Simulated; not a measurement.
# CuBe17O18, r2SCAN: a self-consistent calculation at fixed positions

Program: an electronic-structure code (development build), plane waves with its own PAW datasets. The cell is a crystal's, with a point defect. It was generated, and needn't be a real material.

## Input

Lengths are in Å, energies in eV and positions fractional. Keys for the starting density, mixing and convergence are left out.

```yaml
crystal:
  lattice:
    - [8.15124521, 0.0, 0.0]
    - [-4.07562261, 7.05918543, 0.0]
    - [0.0, 0.0, 4.38808701]
  atoms:
    - { symbol: Cu, position: [0.111111111, 0.888888889, 0.0] }
    - { symbol: Be, position: [0.111111111, 0.222222222, 0.0] }
    - { symbol: Be, position: [0.111111111, 0.555555556, 0.0] }
    - { symbol: Be, position: [0.444444444, 0.888888889, 0.0] }
    - { symbol: Be, position: [0.444444444, 0.222222222, 0.0] }
    - { symbol: Be, position: [0.444444444, 0.555555556, 0.0] }
    - { symbol: Be, position: [0.777777778, 0.888888889, 0.0] }
    - { symbol: Be, position: [0.777777778, 0.222222222, 0.0] }
    - { symbol: Be, position: [0.777777778, 0.555555556, 0.0] }
    - { symbol: Be, position: [0.222222222, 0.777777778, 0.5] }
    - { symbol: Be, position: [0.222222222, 0.111111111, 0.5] }
    - { symbol: Be, position: [0.222222222, 0.444444444, 0.5] }
    - { symbol: Be, position: [0.555555556, 0.777777778, 0.5] }
    - { symbol: Be, position: [0.555555556, 0.111111111, 0.5] }
    - { symbol: Be, position: [0.555555556, 0.444444444, 0.5] }
    - { symbol: Be, position: [0.888888889, 0.777777778, 0.5] }
    - { symbol: Be, position: [0.888888889, 0.111111111, 0.5] }
    - { symbol: Be, position: [0.888888889, 0.444444444, 0.5] }
    - { symbol: O, position: [0.111111111, 0.888888889, 0.379] }
    - { symbol: O, position: [0.111111111, 0.222222222, 0.379] }
    - { symbol: O, position: [0.111111111, 0.555555556, 0.379] }
    - { symbol: O, position: [0.444444444, 0.888888889, 0.379] }
    - { symbol: O, position: [0.444444444, 0.222222222, 0.379] }
    - { symbol: O, position: [0.444444444, 0.555555556, 0.379] }
    - { symbol: O, position: [0.777777778, 0.888888889, 0.379] }
    - { symbol: O, position: [0.777777778, 0.222222222, 0.379] }
    - { symbol: O, position: [0.777777778, 0.555555556, 0.379] }
    - { symbol: O, position: [0.222222222, 0.777777778, 0.879] }
    - { symbol: O, position: [0.222222222, 0.111111111, 0.879] }
    - { symbol: O, position: [0.222222222, 0.444444444, 0.879] }
    - { symbol: O, position: [0.555555556, 0.777777778, 0.879] }
    - { symbol: O, position: [0.555555556, 0.111111111, 0.879] }
    - { symbol: O, position: [0.555555556, 0.444444444, 0.879] }
    - { symbol: O, position: [0.888888889, 0.777777778, 0.879] }
    - { symbol: O, position: [0.888888889, 0.111111111, 0.879] }
    - { symbol: O, position: [0.888888889, 0.444444444, 0.879] }
kpoints:
  mp_grid: { grid: [3, 3, 4], shift: [0.0, 0.0, 0.0] }
magnetization:
  spin_polarized: true
  initial_magnetization: 1.0
scf:
  occupations: { method: fermi_dirac }
hamiltonian:
  pseudopotentials: { kind: paw }
  xc: r2scan
basis:
  ecutwfc: 500
```

## Result

- Free energy: -18503.2119 eV per cell, -513.9781 eV per atom (its zero depends on the PAW datasets)
- Energy extrapolated to zero smearing: -18503.1686 eV per cell
- Valence electrons: 161
- k-points at the start of the run: 10
- Spin: collinear
- Total spin moment of the cell: about 1.0 μB

Electrons near each atom are the smooth valence density's integral over a sphere (radii in Å: Cu 1.40, Be 1.31, O 0.95). The spheres may overlap, only waves up to 11 Å⁻¹ are summed, and the values aren't ionic charges. The spin moments are the program's own, from other spheres that don't overlap.

| Atom | Electrons | Spin moment, μB |
|---|---|---|
| Cu 1 | 22.30 | 0.63 |
| Be 2 | 4.30 | 0.00 |
| Be 3 | 4.30 | 0.00 |
| Be 4 | 4.30 | 0.00 |
| Be 5 | 4.30 | 0.00 |
| Be 6 | 4.30 | 0.00 |
| Be 7 | 4.30 | 0.00 |
| Be 8 | 4.30 | 0.00 |
| Be 9 | 4.30 | 0.00 |
| Be 10 | 4.31 | 0.00 |
| Be 11 | 4.31 | 0.00 |
| Be 12 | 4.29 | 0.00 |
| Be 13 | 4.29 | 0.00 |
| Be 14 | 4.29 | 0.00 |
| Be 15 | 4.29 | 0.00 |
| Be 16 | 4.31 | 0.00 |
| Be 17 | 4.29 | 0.00 |
| Be 18 | 4.29 | 0.00 |
| O 19 | 6.06 | 0.10 |
| O 20 | 5.96 | 0.00 |
| O 21 | 5.96 | 0.00 |
| O 22 | 5.96 | 0.00 |
| O 23 | 5.96 | 0.00 |
| O 24 | 5.96 | 0.00 |
| O 25 | 5.96 | 0.00 |
| O 26 | 5.96 | 0.00 |
| O 27 | 5.96 | 0.00 |
| O 28 | 6.08 | 0.04 |
| O 29 | 6.08 | 0.04 |
| O 30 | 5.96 | 0.00 |
| O 31 | 5.96 | 0.00 |
| O 32 | 5.96 | 0.00 |
| O 33 | 5.96 | 0.00 |
| O 34 | 6.08 | 0.04 |
| O 35 | 5.96 | 0.00 |
| O 36 | 5.96 | 0.00 |

Long-wave Fourier components of the smooth valence density, as its integral over the cell times exp(-iG·r), in electrons:

| h k l | d, Å | Re | Im |
|---|---|---|---|
| 0 1 0 | 7.059 | 12.5 | 10.5 |
| 1 0 0 | 7.059 | 12.5 | -10.5 |
| 1 -1 0 | 7.059 | 2.85 | -16.1 |
| 0 0 1 | 4.388 | 15.5 | 0.04 |
| 1 1 0 | 4.076 | 15.1 | 0.00 |
| 1 -2 0 | 4.076 | -7.57 | -13.1 |
| 2 -1 0 | 4.076 | -7.57 | -13.1 |
| 0 1 1 | 3.727 | 11.4 | 9.57 |
| 0 1 -1 | 3.727 | 11.4 | 9.59 |
| 1 0 1 | 3.727 | 11.4 | -9.59 |
| 1 0 -1 | 3.727 | 11.4 | -9.57 |
| 1 -1 1 | 3.727 | 2.59 | -14.7 |
| 1 -1 -1 | 3.727 | 2.60 | -14.7 |
| 0 2 0 | 3.530 | 2.52 | 14.4 |

This state isn't known to be the ground state.
